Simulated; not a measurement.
# Nb5Sr2O9, PBE: a self-consistent calculation at fixed positions

Program: an electronic-structure code (development build), plane waves with its own PAW datasets. The cell is disordered. It was generated, and needn't be a real material.

## Input

Lengths are in Å, energies in eV and positions fractional. Keys for the starting density, mixing and convergence are left out.

```yaml
crystal:
  lattice:
    - [7.252392, -0.86858, 0.768611]
    - [0.065974, 5.367126, 0.686257]
    - [-0.425776, -0.198869, 5.362224]
  atoms:
    - { symbol: Nb, position: [0.386556, 0.115511, 0.698102] }
    - { symbol: Nb, position: [0.733517, 0.301842, 0.853374] }
    - { symbol: Nb, position: [0.98329, 0.151844, 0.506763] }
    - { symbol: Nb, position: [0.210237, 0.492401, 0.172625] }
    - { symbol: Nb, position: [0.036745, 0.643975, 0.612158] }
    - { symbol: Sr, position: [0.599881, 0.770008, 0.022582] }
    - { symbol: Sr, position: [0.045782, 0.970293, 0.025261] }
    - { symbol: O, position: [0.36676, 0.095846, 0.142681] }
    - { symbol: O, position: [0.907308, 0.391853, 0.172299] }
    - { symbol: O, position: [0.5755, 0.574513, 0.634106] }
    - { symbol: O, position: [0.725407, 0.903582, 0.40764] }
    - { symbol: O, position: [0.236637, 0.959444, 0.383623] }
    - { symbol: O, position: [0.842525, 0.684017, 0.304126] }
    - { symbol: O, position: [0.467186, 0.508747, 0.383615] }
    - { symbol: O, position: [0.762314, 0.399893, 0.415995] }
    - { symbol: O, position: [0.342495, 0.672182, 0.616346] }
kpoints:
  mp_grid: { grid: [3, 4, 4], shift: [0.0, 0.0, 0.0] }
magnetization:
  spin_polarized: false
scf:
  occupations: { method: tetrahedron }
  lower_state_search: "off"
hamiltonian:
  pseudopotentials: { kind: paw }
  xc: pbe
basis:
  ecutwfc: 420
```

## Result

- Free energy: -34930.0778 eV per cell, -2183.1299 eV per atom (its zero depends on the PAW datasets)
- Valence electrons: 139
- k-points at the start of the run: 26
- Spin: not polarised

Electrons near each atom are the smooth valence density's integral over a sphere (radii in Å: Nb 1.40, Sr 1.40, O 0.95). The spheres may overlap, only waves up to 11 Å⁻¹ are summed, and the values aren't ionic charges.

| Atom | Electrons |
|---|---|
| Nb 1 | 11.08 |
| Nb 2 | 11.42 |
| Nb 3 | 11.57 |
| Nb 4 | 11.25 |
| Nb 5 | 11.42 |
| Sr 6 | 8.32 |
| Sr 7 | 8.48 |
| O 8 | 5.52 |
| O 9 | 5.66 |
| O 10 | 5.52 |
| O 11 | 5.49 |
| O 12 | 5.61 |
| O 13 | 5.63 |
| O 14 | 5.56 |
| O 15 | 5.56 |
| O 16 | 5.48 |

Long-wave Fourier components of the smooth valence density, as its integral over the cell times exp(-iG·r), in electrons:

| h k l | d, Å | Re | Im |
|---|---|---|---|
| 1 0 0 | 7.308 | 7.17 | -0.08 |
| 0 1 0 | 5.365 | -7.28 | -1.34 |
| 0 0 1 | 5.357 | -16.5 | -5.53 |
| 1 -1 0 | 4.536 | -2.52 | -6.17 |
| 1 0 1 | 4.403 | -6.81 | -7.95 |
| 1 0 -1 | 4.243 | -2.38 | 9.81 |
| 1 1 0 | 4.141 | 3.64 | -11.6 |
| 0 1 1 | 3.978 | 8.65 | -0.44 |
| 2 0 0 | 3.654 | -1.25 | 6.12 |
| 0 1 -1 | 3.628 | 0.21 | -8.84 |
| 1 -1 -1 | 3.557 | -11.8 | 9.01 |
| 1 1 1 | 3.435 | -7.06 | 10.9 |
| 1 -1 1 | 3.374 | 4.65 | -7.42 |
| 2 -1 0 | 3.163 | -9.97 | 0.54 |

This state isn't known to be the ground state.
